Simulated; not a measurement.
# CuN, PBEsol +U: a self-consistent calculation at fixed positions

Program: an electronic-structure code (development build), plane waves with its own PAW datasets. The cell is a known structure type with other elements put in, at an estimated volume. It was generated, and needn't be a real material.

## Input

Lengths are in Å, energies in eV and positions fractional. Keys for the starting density, mixing and convergence are left out.

```yaml
crystal:
  lattice:
    - [0.0, 2.0867461, 2.0867461]
    - [2.0867461, 0.0, 2.0867461]
    - [2.0867461, 2.0867461, 0.0]
  atoms:
    - { symbol: Cu, position: [0.0, 0.0, 0.0], spin: 2.0 }
    - { symbol: "N", position: [0.5, 0.5, 0.5] }
kpoints:
  mp_grid: { grid: [7, 7, 7], shift: [0.0, 0.0, 0.0] }
magnetization:
  spin_polarized: true
scf:
  occupations: { method: fermi_dirac }
hamiltonian:
  pseudopotentials: { kind: paw }
  xc: pbesol
  hubbard:
    projectors: all-electron-ortho-atomic
    sites: [{ species: Cu, l: d, u_eff: 5.68 }]
basis:
  ecutwfc: 420
```

## Result

- Free energy: -6963.9814 eV per cell, -3481.9907 eV per atom (its zero depends on the PAW datasets)
- Energy extrapolated to zero smearing: -6963.9651 eV per cell
- Valence electrons: 24
- k-points at the start of the run: 20
- Spin: collinear, with every site's spin moment under 0.01 μB

Electrons near each atom are the smooth valence density's integral over a sphere (radii in Å: Cu 1.40, N 1.02). The spheres may overlap, only waves up to 11 Å⁻¹ are summed, and the values aren't ionic charges.

| Atom | Electrons |
|---|---|
| Cu 1 | 19.13 |
| N 2 | 4.67 |

Eigenvalues of the Hubbard occupation matrices (spin up; spin down):

- Cu 1 3d: 0.88 0.88 0.99 0.99 0.99; 0.88 0.88 0.99 0.99 0.99

Long-wave Fourier components of the smooth valence density, as its integral over the cell times exp(-iG·r), in electrons:

| h k l | d, Å | Re | Im |
|---|---|---|---|
| 1 1 1 | 2.410 | 10.3 | 0.00 |
| 0 0 1 | 2.410 | 10.3 | 0.00 |
| 0 1 0 | 2.410 | 10.3 | 0.00 |
| 1 0 0 | 2.410 | 10.3 | 0.00 |
| 0 1 1 | 2.087 | 13.9 | 0.00 |
| 1 0 1 | 2.087 | 13.9 | 0.00 |
| 1 1 0 | 2.087 | 13.9 | 0.00 |
| 1 1 2 | 1.476 | 9.38 | 0.00 |
| 1 2 1 | 1.476 | 9.38 | 0.00 |
| 1 -1 0 | 1.476 | 9.38 | 0.00 |
| 2 1 1 | 1.476 | 9.38 | 0.00 |
| 0 1 -1 | 1.476 | 9.38 | 0.00 |
| 1 0 -1 | 1.476 | 9.38 | 0.00 |
| 0 1 2 | 1.258 | 6.21 | 0.00 |

This state isn't known to be the ground state.
